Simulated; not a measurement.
# NiTi, r2SCANh: a self-consistent calculation at fixed positions

Program: an electronic-structure code (development build), plane waves with its own PAW datasets. The cell is a known structure type with other elements put in, then strained and with its atoms displaced. It was generated, and needn't be a real material.

## Input

Lengths are in Å, energies in eV and positions fractional. Keys for the starting density, mixing and convergence are left out.

```yaml
crystal:
  lattice:
    - [2.882247, -0.081194, -0.092716]
    - [-0.081194, 2.805261, 0.07421]
    - [-0.092716, 0.07421, 2.950338]
  atoms:
    - { symbol: Ni, position: [0.036963, 0.876225, 0.905605] }
    - { symbol: Ti, position: [0.512452, 0.503026, 0.465943] }
kpoints:
  mp_grid: { grid: [4, 4, 4], shift: [0, 0, 0] }
magnetization:
  spin_polarized: false
scf:
  occupations: { method: fermi_dirac }
hamiltonian:
  pseudopotentials: { kind: paw }
  xc: r2scanh
basis:
  ecutwfc: 500
```

## Result

The hybrid ran on the mesh above. Its free energy and density were then corrected to a 6×6×6 mesh, by adding the change that an r2SCAN run showed between the two meshes.

- Free energy: -8347.6884 eV per cell, -4173.8442 eV per atom (its zero depends on the PAW datasets)
- Valence electrons: 30
- k-points at the start of the run: 36
- Spin: not polarised

Electrons near each atom are the smooth valence density's integral over a sphere (radii in Å: Ni 1.38, Ti 1.40). The spheres may overlap, only waves up to 11 Å⁻¹ are summed, and the values aren't ionic charges.

| Atom | Electrons |
|---|---|
| Ni 1 | 18.35 |
| Ti 2 | 11.51 |

Long-wave Fourier components of the smooth valence density, as its integral over the cell times exp(-iG·r), in electrons:

| h k l | d, Å | Re | Im |
|---|---|---|---|
| 0 0 1 | 2.943 | 4.21 | 6.08 |
| 1 0 0 | 2.875 | 6.03 | -2.55 |
| 0 1 0 | 2.799 | 2.53 | 9.46 |
| 1 0 -1 | 2.123 | 12.4 | -9.55 |
| 0 1 1 | 2.080 | 7.01 | 11.6 |
| 1 -1 0 | 2.063 | 10.6 | -9.38 |
| 1 0 1 | 1.996 | 14.5 | 4.34 |
| 0 1 -1 | 1.981 | 14.8 | 0.82 |
| 1 1 0 | 1.953 | 13.4 | 4.88 |
| 1 -1 -1 | 1.756 | -4.19 | -8.13 |
| 1 1 -1 | 1.633 | 5.17 | 0.70 |
| 1 -1 1 | 1.629 | 4.31 | -3.98 |
| 1 1 1 | 1.622 | 0.09 | 7.28 |
| 0 0 2 | 1.472 | 5.44 | 8.25 |

This state isn't known to be the ground state.
